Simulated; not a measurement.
# H8Be2N4Cs, r2SCAN: a self-consistent calculation at fixed positions

Program: an electronic-structure code (development build), plane waves with its own PAW datasets. The cell is a known structure type with other elements put in, at an estimated volume. It was generated, and needn't be a real material.

## Input

Lengths are in Å, energies in eV and positions fractional. Keys for the starting density, mixing and convergence are left out.

```yaml
crystal:
  lattice:
    - [4.449542, 3.919952, 0.0]
    - [4.449542, -3.919952, 0.0]
    - [1.094597, 0.0, -3.938978]
  atoms:
    - { symbol: H, position: [0.325, 0.999, 0.464] }
    - { symbol: H, position: [0.001, 0.675, 0.536] }
    - { symbol: H, position: [0.675, 0.001, 0.536] }
    - { symbol: H, position: [0.999, 0.325, 0.464] }
    - { symbol: Be, position: [0.2868, 0.2868, 0.0] }
    - { symbol: Be, position: [0.7132, 0.7132, 0.0] }
    - { symbol: "N", position: [0.239, 0.855, 0.619] }
    - { symbol: "N", position: [0.145, 0.761, 0.381] }
    - { symbol: "N", position: [0.761, 0.145, 0.381] }
    - { symbol: "N", position: [0.855, 0.239, 0.619] }
    - { symbol: H, position: [0.384, 0.734, 0.67] }
    - { symbol: H, position: [0.266, 0.616, 0.33] }
    - { symbol: H, position: [0.616, 0.266, 0.33] }
    - { symbol: H, position: [0.734, 0.384, 0.67] }
    - { symbol: Cs, position: [0.0, 0.0, 0.0] }
kpoints:
  mp_grid: { grid: [3, 3, 5], shift: [0.5, 0.5, 0.5] }
magnetization:
  spin_polarized: false
scf:
  occupations: { method: fermi_dirac }
  lower_state_search: "off"
hamiltonian:
  pseudopotentials: { kind: paw }
  xc: r2scan
basis:
  ecutwfc: 500
```

## Result

- Free energy: -7521.2831 eV per cell, -501.4189 eV per atom (its zero depends on the PAW datasets)
- Energy extrapolated to zero smearing: -7521.2393 eV per cell
- Valence electrons: 41
- k-points at the start of the run: 16
- Spin: not polarised

Electrons near each atom are the smooth valence density's integral over a sphere (radii in Å: H 0.66, Be 1.31, N 1.02, Cs 1.40). The spheres may overlap, only waves up to 11 Å⁻¹ are summed, and the values aren't ionic charges.

| Atom | Electrons |
|---|---|
| H 1 | 0.88 |
| H 2 | 0.88 |
| H 3 | 0.88 |
| H 4 | 0.88 |
| Be 5 | 1.35 |
| Be 6 | 1.35 |
| N 7 | 5.55 |
| N 8 | 5.55 |
| N 9 | 5.55 |
| N 10 | 5.55 |
| H 11 | 0.86 |
| H 12 | 0.86 |
| H 13 | 0.86 |
| H 14 | 0.86 |
| Cs 15 | 7.43 |

Long-wave Fourier components of the smooth valence density, as its integral over the cell times exp(-iG·r), in electrons:

| h k l | d, Å | Re | Im |
|---|---|---|---|
| 0 1 0 | 5.786 | 11.5 | 0.00 |
| 1 0 0 | 5.786 | 11.5 | 0.00 |
| 1 1 0 | 4.287 | 17.7 | 0.00 |
| 0 0 1 | 3.939 | -9.08 | 0.00 |
| 1 -1 0 | 3.920 | -8.22 | 0.00 |
| 0 1 1 | 3.570 | 0.26 | 0.00 |
| 1 0 1 | 3.570 | 0.26 | 0.00 |
| 1 1 1 | 3.387 | 0.66 | 0.00 |
| 0 1 -1 | 3.013 | -1.02 | 0.00 |
| 1 0 -1 | 3.013 | -1.02 | 0.00 |
| 0 2 0 | 2.893 | -6.60 | 0.00 |
| 2 0 0 | 2.893 | -6.60 | 0.00 |
| 1 -1 1 | 2.779 | 11.6 | 0.00 |
| 1 -1 -1 | 2.779 | 11.6 | 0.00 |

This state isn't known to be the ground state.
